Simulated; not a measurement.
# Ir2Ga2, PBE: a self-consistent calculation at fixed positions

Program: an electronic-structure code (development build), plane waves with its own PAW datasets. The cell is strained, with displaced atoms. It was generated, and needn't be a real material.

## Input

Lengths are in Å, energies in eV and positions fractional. Keys for the starting density, mixing and convergence are left out.

```yaml
crystal:
  lattice:
    - [6.026333, -0.002261, -0.00169]
    - [-0.00113, 3.014802, -0.00073]
    - [-0.000845, -0.00073, 3.016105]
  atoms:
    - { symbol: Ir, position: [0.250374, 0.551198, 0.570884], spin: 1, spin_axis: [0.1991, 0.01447, -0.97987] }
    - { symbol: Ir, position: [0.748405, 0.458488, 0.437512], spin: 1, spin_axis: [0.07007, 0.99557, 0.06265] }
    - { symbol: Ga, position: [0.000931, 0.022875, 0.020357] }
    - { symbol: Ga, position: [0.506999, 0.010643, 0.994266] }
kpoints:
  mp_grid: { grid: [3, 6, 6], shift: [0.5, 0.5, 0.5] }
magnetization:
  noncollinear: true
  spin_orbit: false
scf:
  occupations: { method: fermi_dirac }
hamiltonian:
  pseudopotentials: { kind: paw }
  xc: pbe
basis:
  ecutwfc: 420
```

## Result

- Free energy: -31437.7111 eV per cell, -7859.4278 eV per atom (its zero depends on the PAW datasets)
- Energy extrapolated to zero smearing: -31437.6908 eV per cell
- Valence electrons: 60
- k-points at the start of the run: 54
- Spin: spinor wavefunctions, with every site's spin moment under 0.01 μB

Electrons near each atom are the smooth valence density's integral over a sphere (radii in Å: Ir 1.40, Ga 1.40). The spheres may overlap, only waves up to 11 Å⁻¹ are summed, and the values aren't ionic charges.

| Atom | Electrons |
|---|---|
| Ir 1 | 16.20 |
| Ir 2 | 16.25 |
| Ga 3 | 12.66 |
| Ga 4 | 12.68 |

Long-wave Fourier components of the smooth valence density, as its integral over the cell times exp(-iG·r), in electrons:

| h k l | d, Å | Re | Im |
|---|---|---|---|
| 1 0 0 | 6.026 | -0.17 | 0.44 |
| 0 0 1 | 3.016 | -0.16 | -0.36 |
| 0 1 0 | 3.015 | -1.11 | -1.35 |
| 2 0 0 | 3.013 | -1.88 | -1.07 |
| 1 0 -1 | 2.698 | -7.26 | 1.51 |
| 1 -1 0 | 2.697 | -5.15 | 0.81 |
| 1 0 1 | 2.697 | 7.35 | -1.25 |
| 1 1 0 | 2.695 | 5.24 | -0.47 |
| 0 1 -1 | 2.133 | 27.1 | -0.91 |
| 2 0 -1 | 2.132 | 26.1 | 0.33 |
| 2 -1 0 | 2.132 | 26.6 | 1.26 |
| 0 1 1 | 2.132 | 23.8 | -2.72 |
| 2 0 1 | 2.131 | 25.9 | -1.60 |
| 2 1 0 | 2.130 | 26.4 | -2.52 |

This state isn't known to be the ground state.
